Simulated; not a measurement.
# Ir4Cm2, r2SCAN: a self-consistent calculation at fixed positions

Program: an electronic-structure code (development build), plane waves with its own PAW datasets. The cell is a crystal's, with a point defect. It was generated, and needn't be a real material.

## Input

Lengths are in Å, energies in eV and positions fractional. Keys for the starting density, mixing and convergence are left out.

```yaml
crystal:
  lattice:
    - [0.006463, 3.78602, 3.767731]
    - [3.778594, -0.005917, 3.780111]
    - [3.786879, 3.806685, -0.014203]
  atoms:
    - { symbol: Ir, position: [0.675531, 0.577799, 0.615477] }
    - { symbol: Ir, position: [0.096768, 0.681103, 0.603441] }
    - { symbol: Cm, position: [0.618156, 0.60858, 0.11921] }
    - { symbol: Ir, position: [0.591937, 0.086847, 0.584551] }
    - { symbol: Cm, position: [0.030218, 0.061075, 0.973596] }
    - { symbol: Ir, position: [0.186199, 0.262391, 0.289399] }
kpoints:
  mp_grid: { grid: [4, 4, 4], shift: [0.0, 0.0, 0.5] }
magnetization:
  spin_polarized: false
scf:
  occupations: { method: fermi_dirac }
  lower_state_search: standard
hamiltonian:
  pseudopotentials: { kind: paw }
  xc: r2scan
basis:
  ecutwfc: 500
```

## Result

- Free energy: -80183.3937 eV per cell, -13363.8989 eV per atom (its zero depends on the PAW datasets)
- Energy extrapolated to zero smearing: -80183.2006 eV per cell
- Valence electrons: 104
- k-points at the start of the run: 32
- Spin: not polarised

Electrons near each atom are the smooth valence density's integral over a sphere (radii in Å: Ir 1.40, Cm 1.40). The spheres may overlap, only waves up to 11 Å⁻¹ are summed, and the values aren't ionic charges.

| Atom | Electrons |
|---|---|
| Ir 1 | 16.28 |
| Ir 2 | 16.23 |
| Cm 3 | 16.04 |
| Ir 4 | 16.33 |
| Cm 5 | 15.72 |
| Ir 6 | 15.84 |

Long-wave Fourier components of the smooth valence density, as its integral over the cell times exp(-iG·r), in electrons:

| h k l | d, Å | Re | Im |
|---|---|---|---|
| 0 0 1 | 4.389 | -12.3 | 3.83 |
| 0 1 0 | 4.376 | -4.96 | 1.46 |
| 1 1 1 | 4.367 | 1.74 | -15.2 |
| 1 0 0 | 4.357 | 2.18 | 5.57 |
| 1 0 1 | 3.799 | -2.49 | -1.31 |
| 1 1 0 | 3.781 | -3.19 | -11.3 |
| 0 1 1 | 3.780 | -5.70 | 0.54 |
| 0 1 -1 | 2.689 | 15.0 | -5.53 |
| 1 1 2 | 2.685 | 13.7 | 1.78 |
| 1 -1 0 | 2.674 | 15.2 | -4.09 |
| 1 0 -1 | 2.674 | 14.6 | -1.64 |
| 1 2 1 | 2.672 | 17.4 | -17.0 |
| 2 1 1 | 2.671 | 11.1 | 9.39 |
| 1 0 2 | 2.296 | 15.6 | 17.6 |

This state isn't known to be the ground state.
